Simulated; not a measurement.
# Ag2Ga2S4, a composed functional: a self-consistent calculation at fixed positions

Program: an electronic-structure code (development build), plane waves with its own PAW datasets. The cell is strained, with displaced atoms. It was generated, and needn't be a real material.

## Input

Lengths are in Å, energies in eV and positions fractional. Keys for the starting density, mixing and convergence are left out.

```yaml
crystal:
  lattice:
    - [-0.024507, 5.802199, 0.000923]
    - [5.782145, -0.024507, 0.009053]
    - [2.870732, 2.888021, -5.156767]
  atoms:
    - { symbol: Ag, position: [0.994092, 0.978166, 0.026618] }
    - { symbol: Ag, position: [0.73111, 0.253065, 0.507624] }
    - { symbol: Ga, position: [0.504052, 0.506038, 0.002103] }
    - { symbol: Ga, position: [0.256595, 0.741852, 0.503848] }
    - { symbol: S, position: [0.376191, 0.412543, 0.745755] }
    - { symbol: S, position: [0.591059, 0.123783, 0.242977] }
    - { symbol: S, position: [0.870964, 0.857315, 0.739717] }
    - { symbol: S, position: [0.167167, 0.636929, 0.224955] }
kpoints:
  mp_grid: { grid: [4, 4, 4], shift: [0.5, 0.5, 0.0] }
magnetization:
  spin_polarized: false
scf:
  occupations: { method: fermi_dirac, width: 0.0129 }
  lower_state_search: "off"
hamiltonian:
  pseudopotentials: { kind: paw }
  xc: { exchange: r2scan, correlation: pbe }
basis:
  ecutwfc: 500
```

## Result

- Free energy: -26415.1708 eV per cell, -3301.8964 eV per atom (its zero depends on the PAW datasets)
- Energy extrapolated to zero smearing: -26415.1708 eV per cell
- Valence electrons: 88
- k-points at the start of the run: 32
- Spin: not polarised

Electrons near each atom are the smooth valence density's integral over a sphere (radii in Å: Ag 1.40, Ga 1.40, S 1.32). The spheres may overlap, only waves up to 11 Å⁻¹ are summed, and the values aren't ionic charges.

| Atom | Electrons |
|---|---|
| Ag 1 | 18.09 |
| Ag 2 | 18.07 |
| Ga 3 | 12.23 |
| Ga 4 | 12.13 |
| S 5 | 5.48 |
| S 6 | 5.46 |
| S 7 | 5.42 |
| S 8 | 5.51 |

Long-wave Fourier components of the smooth valence density, as the integral over the cell of the density times exp(-iG·r), in electrons:

| h k l | d, Å | Re | Im |
|---|---|---|---|
| 0 0 1 | 5.162 | 0.29 | -1.76 |
| 1 0 0 | 5.059 | 1.16 | 4.62 |
| 1 0 1 | 5.057 | 5.47 | -6.05 |
| 0 1 0 | 5.051 | 3.43 | -1.14 |
| 0 1 1 | 5.038 | 5.23 | 4.14 |
| 1 -1 0 | 4.113 | 0.15 | -2.00 |
| 1 1 1 | 4.078 | -0.05 | -0.94 |
| 1 -1 1 | 3.220 | 43.3 | 8.27 |
| 1 -1 -1 | 3.214 | 44.5 | -8.54 |
| 1 1 0 | 3.204 | 45.4 | 14.5 |
| 1 1 2 | 3.196 | 45.8 | -14.7 |
| 0 1 -1 | 2.961 | 3.76 | 8.62 |
| 1 0 -1 | 2.960 | 6.58 | -2.04 |
| 1 0 2 | 2.959 | 2.61 | 0.89 |

This state isn't known to be the ground state.
